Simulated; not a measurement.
# NaRb3H2N8, PBE: a self-consistent calculation at fixed positions

Program: an electronic-structure code (development build), plane waves with its own PAW datasets. The cell is a slab in vacuum. It was generated, and needn't be a real material.

## Input

Lengths are in Å, energies in eV and positions fractional. Keys for the starting density, mixing and convergence are left out.

```yaml
crystal:
  lattice:
    - [5.631625, 0.0, 0.0]
    - [0.020147, 7.236962, 0.0]
    - [0.0, 0.0, 14.22679]
  atoms:
    - { symbol: Na, position: [0.9556, 0.004886, 0.033736] }
    - { symbol: Rb, position: [0.953125, 0.501109, 0.032582] }
    - { symbol: Rb, position: [0.445659, 0.147387, 0.145086] }
    - { symbol: Rb, position: [0.925572, 0.866628, 0.258935] }
    - { symbol: H, position: [0.454944, 0.747695, 0.145135] }
    - { symbol: H, position: [0.934102, 0.271253, 0.26043] }
    - { symbol: "N", position: [0.442663, 0.541396, 0.143173] }
    - { symbol: "N", position: [0.926424, 0.463008, 0.262477] }
    - { symbol: "N", position: [0.654942, 0.82648, 0.098611] }
    - { symbol: "N", position: [0.224803, 0.831207, 0.09834] }
    - { symbol: "N", position: [0.429611, 0.832872, 0.244949] }
    - { symbol: "N", position: [0.706779, 0.18019, 0.307205] }
    - { symbol: "N", position: [0.938598, 0.183836, 0.16118] }
    - { symbol: "N", position: [0.143868, 0.178211, 0.311703] }
kpoints:
  mp_grid: { grid: [3, 3, 1], shift: [0.5, 0.5, 0.0] }
magnetization:
  spin_polarized: false
scf:
  occupations: { method: fermi_dirac }
  lower_state_search: "off"
hamiltonian:
  pseudopotentials: { kind: paw }
  xc: pbe
basis:
  ecutwfc: 420
```

## Result

- Free energy: -14359.0847 eV per cell, -1025.6489 eV per atom (its zero depends on the PAW datasets)
- Energy extrapolated to zero smearing: -14358.7482 eV per cell
- Valence electrons: 78
- k-points at the start of the run: 5
- Spin: not polarised

Electrons near each atom are the smooth valence density's integral over a sphere (radii in Å: Na 1.40, Rb 1.40, H 0.66, N 1.02). The spheres may overlap, only waves up to 11 Å⁻¹ are summed, and the values aren't ionic charges.

| Atom | Electrons |
|---|---|
| Na 1 | 8.52 |
| Rb 2 | 7.46 |
| Rb 3 | 7.58 |
| Rb 4 | 7.57 |
| H 5 | 0.62 |
| H 6 | 0.63 |
| N 7 | 4.23 |
| N 8 | 4.22 |
| N 9 | 4.38 |
| N 10 | 4.34 |
| N 11 | 4.22 |
| N 12 | 4.18 |
| N 13 | 4.37 |
| N 14 | 4.18 |

Long-wave Fourier components of the smooth valence density, as its integral over the cell times exp(-iG·r), in electrons:

| h k l | d, Å | Re | Im |
|---|---|---|---|
| 0 0 1 | 14.227 | 32.0 | -53.8 |
| 0 1 0 | 7.237 | 13.9 | -0.79 |
| 0 0 2 | 7.113 | -12.3 | -24.9 |
| 0 1 1 | 6.450 | 1.93 | -5.53 |
| 0 1 -1 | 6.450 | 6.27 | 15.7 |
| 1 0 0 | 5.632 | 13.4 | 5.30 |
| 1 0 1 | 5.236 | 8.79 | -3.35 |
| 1 0 -1 | 5.236 | 3.08 | 5.83 |
| 0 1 2 | 5.073 | 2.25 | 0.18 |
| 0 1 -2 | 5.073 | -8.92 | 7.69 |
| 0 0 3 | 4.742 | 3.65 | -2.91 |
| 1 1 0 | 4.450 | 3.24 | -4.22 |
| 1 -1 0 | 4.439 | -0.51 | 4.52 |
| 1 0 2 | 4.415 | 2.85 | 4.92 |

This state isn't known to be the ground state.
